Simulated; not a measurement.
# GeSrLi2S4, PBE with spin-orbit coupling: a self-consistent calculation at fixed positions

Program: an electronic-structure code (development build), plane waves with its own PAW datasets. The cell is a known structure type with other elements put in, at an estimated volume. It was generated, and needn't be a real material.

## Input

Lengths are in Å, energies in eV and positions fractional. Keys for the starting density, mixing and convergence are left out.

```yaml
crystal:
  lattice:
    - [-3.304932, 3.304932, 3.929787]
    - [3.304932, -3.304932, 3.929787]
    - [3.304932, 3.304932, -3.929787]
  atoms:
    - { symbol: Ge, position: [0.0, 0.0, 0.0] }
    - { symbol: Sr, position: [0.5, 0.5, 0.0] }
    - { symbol: Li, position: [0.25, 0.75, 0.5] }
    - { symbol: Li, position: [0.75, 0.25, 0.5] }
    - { symbol: S, position: [0.03526, 0.03526, 0.4132] }
    - { symbol: S, position: [0.96474, 0.37794, 0.0] }
    - { symbol: S, position: [0.62206, 0.62206, 0.5868] }
    - { symbol: S, position: [0.37794, 0.96474, 0.0] }
kpoints:
  mp_grid: { grid: [4, 4, 4], shift: [0.0, 0.0, 0.0] }
magnetization:
  noncollinear: true
  spin_orbit: true
scf:
  occupations: { method: fermi_dirac }
hamiltonian:
  pseudopotentials: { kind: paw_fr }
  xc: pbe
basis:
  ecutwfc: 420
```

## Result

- Free energy: -11867.3240 eV per cell, -1483.4155 eV per atom (its zero depends on the PAW datasets)
- Energy extrapolated to zero smearing: -11867.3240 eV per cell
- Valence electrons: 54
- k-points at the start of the run: 13
- Spin: spinor wavefunctions, with every site's spin moment under 0.01 μB

Electrons near each atom are the smooth valence density's integral over a sphere (radii in Å: Ge 1.40, Sr 1.40, Li 1.40, S 1.32). The spheres may overlap, only waves up to 11 Å⁻¹ are summed, and the values aren't ionic charges.

| Atom | Electrons |
|---|---|
| Ge 1 | 12.96 |
| Sr 2 | 7.99 |
| Li 3 | 2.86 |
| Li 4 | 2.86 |
| S 5 | 5.32 |
| S 6 | 5.32 |
| S 7 | 5.32 |
| S 8 | 5.32 |

Long-wave Fourier components of the smooth valence density, as its integral over the cell times exp(-iG·r), in electrons:

| h k l | d, Å | Re | Im |
|---|---|---|---|
| 0 1 0 | 5.059 | 7.02 | 0.00 |
| 0 1 -1 | 5.059 | 7.02 | 0.00 |
| 1 0 0 | 5.059 | 7.02 | 0.00 |
| 1 0 -1 | 5.059 | 7.02 | 0.00 |
| 0 0 1 | 4.674 | 15.0 | 0.00 |
| 1 -1 0 | 4.674 | 15.0 | 0.00 |
| 1 1 -1 | 3.930 | 4.24 | 0.00 |
| 1 -1 1 | 3.305 | 8.42 | 0.00 |
| 1 -1 -1 | 3.305 | 8.42 | 0.00 |
| 0 2 -1 | 3.008 | 17.5 | 8.35 |
| 1 1 0 | 3.008 | 17.5 | -8.35 |
| 1 1 -2 | 3.008 | 17.5 | -8.35 |
| 2 0 -1 | 3.008 | 17.5 | 8.35 |
| 0 1 1 | 2.767 | 3.94 | -4.13 |

This state isn't known to be the ground state.
